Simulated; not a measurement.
# Cu2Ti2S4, PBE +U: a self-consistent calculation at fixed positions

Program: an electronic-structure code (development build), plane waves with its own PAW datasets. The cell is a known structure type with other elements put in, at an estimated volume. It was generated, and needn't be a real material.

## Input

Lengths are in Å, energies in eV and positions fractional. Keys for the starting density, mixing and convergence are left out.

```yaml
crystal:
  lattice:
    - [0.0, 5.263435, 0.0]
    - [5.263435, 0.0, 0.0]
    - [2.631717, 2.631717, -5.154251]
  atoms:
    - { symbol: Cu, position: [0.0, 0.0, 0.0], spin: 1.0 }
    - { symbol: Cu, position: [0.75, 0.25, 0.5], spin: 1.0 }
    - { symbol: Ti, position: [0.5, 0.5, 0.0], spin: 1.0 }
    - { symbol: Ti, position: [0.25, 0.75, 0.5], spin: 1.0 }
    - { symbol: S, position: [0.375, 0.397, 0.75] }
    - { symbol: S, position: [0.603, 0.125, 0.25] }
    - { symbol: S, position: [0.875, 0.853, 0.75] }
    - { symbol: S, position: [0.147, 0.625, 0.25] }
kpoints:
  mp_grid: { grid: [4, 4, 4], shift: [0.0, 0.0, 0.5] }
magnetization:
  spin_polarized: true
scf:
  occupations: { method: fermi_dirac }
hamiltonian:
  pseudopotentials: { kind: paw }
  xc: pbe
  hubbard:
    sites:
      - { species: Cu, l: d, u_eff: 2.43 }
      - { species: Ti, l: d, u_eff: 2.71 }
    projectors: all-electron-ortho-atomic
basis:
  ecutwfc: 420
```

## Result

- Free energy: -21857.7758 eV per cell, -2732.2220 eV per atom (its zero depends on the PAW datasets)
- Energy extrapolated to zero smearing: -21857.7688 eV per cell
- Valence electrons: 86
- k-points at the start of the run: 11
- Spin: collinear
- Total spin moment of the cell: about 2.0 μB

Electrons near each atom are the smooth valence density's integral over a sphere (radii in Å: Cu 1.40, Ti 1.40, S 1.32). The spheres may overlap, only waves up to 11 Å⁻¹ are summed, and the values aren't ionic charges. The spin moments are the program's own, from other spheres that don't overlap.

| Atom | Electrons | Spin moment, μB |
|---|---|---|
| Cu 1 | 18.67 | -0.01 |
| Cu 2 | 18.67 | -0.01 |
| Ti 3 | 11.64 | 0.72 |
| Ti 4 | 11.64 | 0.72 |
| S 5 | 5.72 | -0.02 |
| S 6 | 5.72 | -0.02 |
| S 7 | 5.72 | -0.02 |
| S 8 | 5.72 | -0.02 |

Long-wave Fourier components of the smooth valence density, as its integral over the cell times exp(-iG·r), in electrons:

| h k l | d, Å | Re | Im |
|---|---|---|---|
| 0 1 1 | 4.688 | 6.54 | 6.54 |
| 1 0 1 | 4.688 | 6.54 | -6.54 |
| 0 1 0 | 4.688 | 6.54 | -6.54 |
| 1 0 0 | 4.688 | 6.54 | 6.54 |
| 1 1 2 | 3.017 | 43.9 | -10.8 |
| 1 -1 1 | 3.017 | 43.9 | 10.8 |
| 1 -1 -1 | 3.017 | 43.9 | -10.8 |
| 1 1 0 | 3.017 | 43.9 | 10.8 |
| 0 1 2 | 2.877 | 7.70 | -7.70 |
| 0 1 -1 | 2.877 | 7.70 | 7.70 |
| 1 0 2 | 2.877 | 7.70 | 7.70 |
| 1 0 -1 | 2.877 | 7.70 | -7.70 |
| 0 2 1 | 2.632 | 32.4 | 0.00 |
| 2 0 1 | 2.632 | 32.4 | 0.00 |

This state isn't known to be the ground state.
